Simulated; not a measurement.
# KO3N, HSE06: a self-consistent calculation at fixed positions

Program: an electronic-structure code (development build), plane waves with its own PAW datasets. The cell is a crystal's, with a point defect. It was generated, and needn't be a real material.

## Input

Lengths are in Å, energies in eV and positions fractional. Keys for the starting density, mixing and convergence are left out.

```yaml
crystal:
  lattice:
    - [2.663775, 1.63602, 2.858984]
    - [-2.701026, 1.620705, 2.901041]
    - [-0.031888, -3.037442, 2.7645]
  atoms:
    - { symbol: K, position: [0.498497, 0.492752, 0.518648] }
    - { symbol: O, position: [0.06272, 0.063151, 0.063159] }
    - { symbol: "N", position: [0.936311, 0.913897, 0.321255] }
    - { symbol: O, position: [0.322018, 0.940829, 0.921054] }
    - { symbol: O, position: [0.923156, 0.328123, 0.927275] }
kpoints:
  mp_grid: { grid: [3, 3, 3], shift: [0, 0, 0] }
magnetization:
  spin_polarized: false
scf:
  occupations: { method: gaussian, width: 0.2582 }
hamiltonian:
  pseudopotentials: { kind: paw }
  xc: hse06
basis:
  ecutwfc: 420
```

## Result

The hybrid ran on the mesh above. Its free energy and density were then corrected to a 5×4×5 mesh, by adding the change that a PBE run showed between the two meshes.

- Free energy: -3612.7280 eV per cell, -722.5456 eV per atom (its zero depends on the PAW datasets)
- Valence electrons: 32
- k-points at the start of the run: 14
- Spin: not polarised

Electrons near each atom are the smooth valence density's integral over a sphere (radii in Å: K 1.40, O 0.95, N 1.02). The spheres may overlap, only waves up to 11 Å⁻¹ are summed, and the values aren't ionic charges.

| Atom | Electrons |
|---|---|
| K 1 | 7.88 |
| O 2 | 6.93 |
| N 3 | 5.39 |
| O 4 | 6.15 |
| O 5 | 6.07 |

Long-wave Fourier components of the smooth valence density, as the integral over the cell of the density times exp(-iG·r), in electrons:

| h k l | d, Å | Re | Im |
|---|---|---|---|
| 0 1 0 | 4.141 | 3.72 | -2.62 |
| 1 0 0 | 4.109 | 3.91 | -2.45 |
| 0 0 1 | 4.005 | 5.21 | 0.01 |
| 1 1 0 | 3.226 | 9.97 | -8.83 |
| 0 1 1 | 3.127 | 11.2 | -7.75 |
| 1 0 1 | 3.077 | 10.6 | -7.66 |
| 1 1 1 | 2.839 | 1.72 | -13.9 |
| 1 0 -1 | 2.696 | 6.38 | 0.31 |
| 1 -1 0 | 2.682 | 4.33 | -1.04 |
| 0 1 -1 | 2.682 | 6.02 | -0.50 |
| 1 1 -1 | 2.277 | -6.74 | -7.45 |
| 1 -1 -1 | 2.242 | -6.62 | 5.31 |
| 1 -1 1 | 2.215 | -6.55 | -5.36 |
| 0 2 0 | 2.070 | 6.67 | 4.91 |

This state isn't known to be the ground state.
